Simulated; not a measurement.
# K2NaF6Mo, PBE: a self-consistent calculation at fixed positions

Program: an electronic-structure code (development build), plane waves with its own PAW datasets. The cell is strained, with displaced atoms. It was generated, and needn't be a real material.

## Input

Lengths are in Å, energies in eV and positions fractional. Keys for the starting density, mixing and convergence are left out.

```yaml
crystal:
  lattice:
    - [0.012841, 4.078672, 4.078175]
    - [4.08591, -0.007696, 4.098712]
    - [4.090612, 4.10391, -0.012397]
  atoms:
    - { symbol: K, position: [0.237666, 0.278956, 0.239404] }
    - { symbol: K, position: [0.72549, 0.731874, 0.753012] }
    - { symbol: Na, position: [0.49899, 0.503483, 0.502112] }
    - { symbol: F, position: [0.736516, 0.214315, 0.240902] }
    - { symbol: F, position: [0.239356, 0.75394, 0.211585] }
    - { symbol: F, position: [0.242247, 0.75944, 0.74797] }
    - { symbol: F, position: [0.792976, 0.232111, 0.72168] }
    - { symbol: F, position: [0.247474, 0.191453, 0.79074] }
    - { symbol: F, position: [0.74789, 0.745832, 0.207588] }
    - { symbol: Mo, position: [0.999562, 0.056372, 0.937846] }
kpoints:
  mp_grid: { grid: [4, 4, 4], shift: [0.5, 0.0, 0.5] }
magnetization:
  spin_polarized: false
scf:
  occupations: { method: cold, width: 0.0549 }
  lower_state_search: "off"
hamiltonian:
  pseudopotentials: { kind: paw }
  xc: pbe
basis:
  ecutwfc: 420
```

## Result

- Free energy: -14371.6369 eV per cell, -1437.1637 eV per atom (its zero depends on the PAW datasets)
- Energy extrapolated to zero smearing: -14371.6338 eV per cell
- Valence electrons: 83
- k-points at the start of the run: 32
- Spin: not polarised

Electrons near each atom are the smooth valence density's integral over a sphere (radii in Å: K 1.40, Na 1.40, F 0.96, Mo 1.40). The spheres may overlap, only waves up to 11 Å⁻¹ are summed, and the values aren't ionic charges.

| Atom | Electrons |
|---|---|
| K 1 | 7.85 |
| K 2 | 7.87 |
| Na 3 | 8.80 |
| F 4 | 6.77 |
| F 5 | 6.73 |
| F 6 | 6.77 |
| F 7 | 6.90 |
| F 8 | 7.01 |
| F 9 | 6.71 |
| Mo 10 | 14.68 |

Long-wave Fourier components of the smooth valence density, as the integral over the cell of the density times exp(-iG·r), in electrons:

| h k l | d, Å | Re | Im |
|---|---|---|---|
| 0 0 1 | 4.740 | 6.71 | 4.01 |
| 0 1 0 | 4.732 | 4.99 | -2.51 |
| 1 1 1 | 4.721 | 7.68 | 1.33 |
| 1 0 0 | 4.701 | 4.29 | -0.21 |
| 1 0 1 | 4.095 | 16.2 | 2.20 |
| 1 1 0 | 4.095 | 16.9 | -6.04 |
| 0 1 1 | 4.082 | 16.5 | 4.37 |
| 0 1 -1 | 2.907 | 12.1 | -5.25 |
| 1 1 2 | 2.897 | 12.6 | 0.27 |
| 1 2 1 | 2.894 | 13.8 | -6.97 |
| 1 0 -1 | 2.888 | 12.2 | -5.55 |
| 1 -1 0 | 2.885 | 12.3 | 3.99 |
| 2 1 1 | 2.884 | 13.1 | 1.90 |
| 1 0 2 | 2.477 | 1.18 | 4.00 |

This state isn't known to be the ground state.
